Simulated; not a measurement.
# YbSe, HSE06: a self-consistent calculation at fixed positions

Program: an electronic-structure code (development build), plane waves with its own PAW datasets. The cell is a known structure type with other elements put in, at an estimated volume. It was generated, and needn't be a real material.

## Input

Lengths are in Å, energies in eV and positions fractional. Keys for the starting density, mixing and convergence are left out.

```yaml
crystal:
  lattice:
    - [0.0, 2.868338, 2.868338]
    - [2.868338, 0.0, 2.868338]
    - [2.868338, 2.868338, 0.0]
  atoms:
    - { symbol: Yb, position: [0.0, 0.0, 0.0], spin: 1.0 }
    - { symbol: Se, position: [0.5, 0.5, 0.5] }
kpoints:
  mp_grid: { grid: [3, 3, 3], shift: [0, 0, 0] }
magnetization:
  spin_polarized: true
scf:
  occupations: { method: fermi_dirac }
hamiltonian:
  pseudopotentials: { kind: paw }
  xc: hse06
basis:
  ecutwfc: 420
```

## Result

The hybrid ran on the mesh above. Its free energy and density were then corrected to a 5×5×5 mesh, by adding the change that a PBE run showed between the two meshes.

- Free energy: -19268.5444 eV per cell, -9634.2722 eV per atom (its zero depends on the PAW datasets)
- Valence electrons: 40
- k-points at the start of the run: 4
- Spin: collinear, with every site's spin moment under 0.01 μB

Electrons near each atom are the smooth valence density's integral over a sphere (radii in Å: Yb 1.40, Se 1.40). The spheres may overlap, only waves up to 11 Å⁻¹ are summed, and the values aren't ionic charges.

| Atom | Electrons |
|---|---|
| Yb 1 | 22.16 |
| Se 2 | 15.27 |

Long-wave Fourier components of the smooth valence density, as its integral over the cell times exp(-iG·r), in electrons:

| h k l | d, Å | Re | Im |
|---|---|---|---|
| 0 0 1 | 3.312 | 5.84 | 0.00 |
| 0 1 0 | 3.312 | 5.84 | 0.00 |
| 1 0 0 | 3.312 | 5.84 | 0.00 |
| 1 1 1 | 3.312 | 5.84 | 0.00 |
| 0 1 1 | 2.868 | 26.8 | 0.00 |
| 1 0 1 | 2.868 | 26.8 | 0.00 |
| 1 1 0 | 2.868 | 26.8 | 0.00 |
| 0 1 -1 | 2.028 | 20.1 | 0.00 |
| 1 0 -1 | 2.028 | 20.1 | 0.00 |
| 1 1 2 | 2.028 | 20.1 | 0.00 |
| 1 -1 0 | 2.028 | 20.1 | 0.00 |
| 1 2 1 | 2.028 | 20.1 | 0.00 |
| 2 1 1 | 2.028 | 20.1 | 0.00 |
| 0 1 2 | 1.730 | 3.51 | 0.00 |

This state isn't known to be the ground state.
